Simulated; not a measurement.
# BaAs2Ni2Al8, r2SCAN: a self-consistent calculation at fixed positions

Program: an electronic-structure code (development build), plane waves with its own PAW datasets. The cell is a slab in vacuum. It was generated, and needn't be a real material.

## Input

Lengths are in Å, energies in eV and positions fractional. Keys for the starting density, mixing and convergence are left out.

```yaml
crystal:
  lattice:
    - [5.692248, 0.0, 0.0]
    - [-2.77949, -4.697523, 0.0]
    - [0.0, 0.0, 23.90798407]
  atoms:
    - { symbol: Ba, position: [0.067562, 0.937363, 0.38081265] }
    - { symbol: As, position: [0.754055, 0.264885, 0.48327225] }
    - { symbol: As, position: [0.786887, 0.255649, 0.64447023] }
    - { symbol: Ni, position: [0.108113, 0.932257, 0.56432719] }
    - { symbol: Ni, position: [0.428764, 0.59357, 0.56419252] }
    - { symbol: Al, position: [0.739737, 0.278185, 0.40170299] }
    - { symbol: Al, position: [0.395824, 0.605348, 0.35552977] }
    - { symbol: Al, position: [0.412844, 0.249292, 0.5054083] }
    - { symbol: Al, position: [0.092668, 0.596727, 0.50360672] }
    - { symbol: Al, position: [0.767538, 0.930904, 0.50424641] }
    - { symbol: Al, position: [0.121108, 0.261412, 0.62311571] }
    - { symbol: Al, position: [0.444941, 0.914708, 0.6231021] }
    - { symbol: Al, position: [0.776871, 0.596125, 0.62382058] }
kpoints:
  mp_grid: { grid: [4, 4, 1], shift: [0.0, 0.0, 0.0] }
magnetization:
  spin_polarized: false
scf:
  occupations: { method: cold, width: 0.2728 }
  lower_state_search: "off"
hamiltonian:
  pseudopotentials: { kind: paw }
  xc: r2scan
efield:
  axis: 3
  dipole_correction: true
  amplitude: 0.255
basis:
  ecutwfc: 500
```

## Result

- Free energy: -31692.2933 eV per cell, -2437.8687 eV per atom (its zero depends on the PAW datasets)
- Energy extrapolated to zero smearing: -31692.2628 eV per cell
- Valence electrons: 100
- k-points at the start of the run: 10
- Spin: not polarised

Electrons near each atom are the smooth valence density's integral over a sphere (radii in Å: Ba 1.40, As 1.40, Ni 1.38, Al 1.40). The spheres may overlap, only waves up to 11 Å⁻¹ are summed, and the values aren't ionic charges.

| Atom | Electrons |
|---|---|
| Ba 1 | 7.45 |
| As 2 | 15.58 |
| As 3 | 15.15 |
| Ni 4 | 18.19 |
| Ni 5 | 18.18 |
| Al 6 | 2.57 |
| Al 7 | 1.73 |
| Al 8 | 2.82 |
| Al 9 | 2.86 |
| Al 10 | 2.80 |
| Al 11 | 2.83 |
| Al 12 | 2.78 |
| Al 13 | 2.69 |

Long-wave Fourier components of the smooth valence density, as its integral over the cell times exp(-iG·r), in electrons:

| h k l | d, Å | Re | Im |
|---|---|---|---|
| 0 0 1 | 23.908 | -83.3 | 19.9 |
| 0 0 2 | 11.954 | 44.4 | -30.8 |
| 0 0 3 | 7.969 | -6.89 | 29.8 |
| 0 0 4 | 5.977 | -11.7 | -21.4 |
| 1 0 0 | 4.899 | 5.57 | 5.97 |
| 1 -1 0 | 4.838 | -6.56 | -2.16 |
| 1 0 1 | 4.799 | -6.84 | -4.43 |
| 1 0 -1 | 4.799 | -0.35 | -1.93 |
| 0 0 5 | 4.782 | 11.3 | 12.9 |
| 1 -1 1 | 4.742 | -0.03 | -2.16 |
| 1 -1 -1 | 4.742 | 7.71 | 6.99 |
| 0 1 0 | 4.697 | 3.71 | -7.88 |
| 0 1 1 | 4.609 | 0.99 | 2.51 |
| 0 1 -1 | 4.609 | -6.70 | 7.14 |

This state isn't known to be the ground state.
